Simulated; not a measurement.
# ScPd2In, PBE: a self-consistent calculation at fixed positions

Program: an electronic-structure code (development build), plane waves with its own PAW datasets. The cell is a known structure type with other elements put in, then strained and with its atoms displaced. It was generated, and needn't be a real material.

## Input

Lengths are in Å, energies in eV and positions fractional. Keys for the starting density, mixing and convergence are left out.

```yaml
crystal:
  lattice:
    - [-0.036234, 3.313783, 3.272388]
    - [3.296261, -0.045663, 3.281817]
    - [3.301868, 3.328819, -0.05127]
  atoms:
    - { symbol: Sc, position: [0.507625, 0.47351, 0.507971] }
    - { symbol: Pd, position: [0.270833, 0.238327, 0.255249] }
    - { symbol: Pd, position: [0.731407, 0.740295, 0.788038] }
    - { symbol: In, position: [0.014231, 0.977354, 0.003409] }
kpoints:
  mp_grid: { grid: [5, 5, 5], shift: [0.5, 0.0, 0.0] }
magnetization:
  spin_polarized: false
scf:
  occupations: { method: fermi_dirac }
  lower_state_search: "off"
hamiltonian:
  pseudopotentials: { kind: paw }
  xc: pbe
basis:
  ecutwfc: 420
```

## Result

- Free energy: -21682.6103 eV per cell, -5420.6526 eV per atom (its zero depends on the PAW datasets)
- Energy extrapolated to zero smearing: -21682.5771 eV per cell
- Valence electrons: 60
- k-points at the start of the run: 63
- Spin: not polarised

Electrons near each atom are the smooth valence density's integral over a sphere (radii in Å: Sc 1.40, Pd 1.40, In 1.40). The spheres may overlap, only waves up to 11 Å⁻¹ are summed, and the values aren't ionic charges.

| Atom | Electrons |
|---|---|
| Sc 1 | 9.51 |
| Pd 2 | 17.29 |
| Pd 3 | 17.30 |
| In 4 | 11.56 |

Long-wave Fourier components of the smooth valence density, as its integral over the cell times exp(-iG·r), in electrons:

| h k l | d, Å | Re | Im |
|---|---|---|---|
| 0 0 1 | 3.863 | 4.38 | -0.21 |
| 0 1 0 | 3.853 | 1.74 | 0.05 |
| 1 0 0 | 3.839 | -1.87 | -0.42 |
| 1 1 1 | 3.784 | 1.96 | -0.27 |
| 1 0 1 | 3.344 | -9.97 | 2.02 |
| 0 1 1 | 3.317 | -10.0 | 3.53 |
| 1 1 0 | 3.302 | -9.92 | -0.25 |
| 0 1 -1 | 2.371 | 28.7 | 5.75 |
| 1 -1 0 | 2.366 | 28.9 | -3.77 |
| 1 0 -1 | 2.355 | 28.6 | 1.92 |
| 1 1 2 | 2.344 | 28.5 | -3.68 |
| 2 1 1 | 2.328 | 28.6 | -1.72 |
| 1 2 1 | 2.325 | 28.5 | 1.97 |
| 1 -1 1 | 2.026 | 0.28 | -0.05 |

This state isn't known to be the ground state.
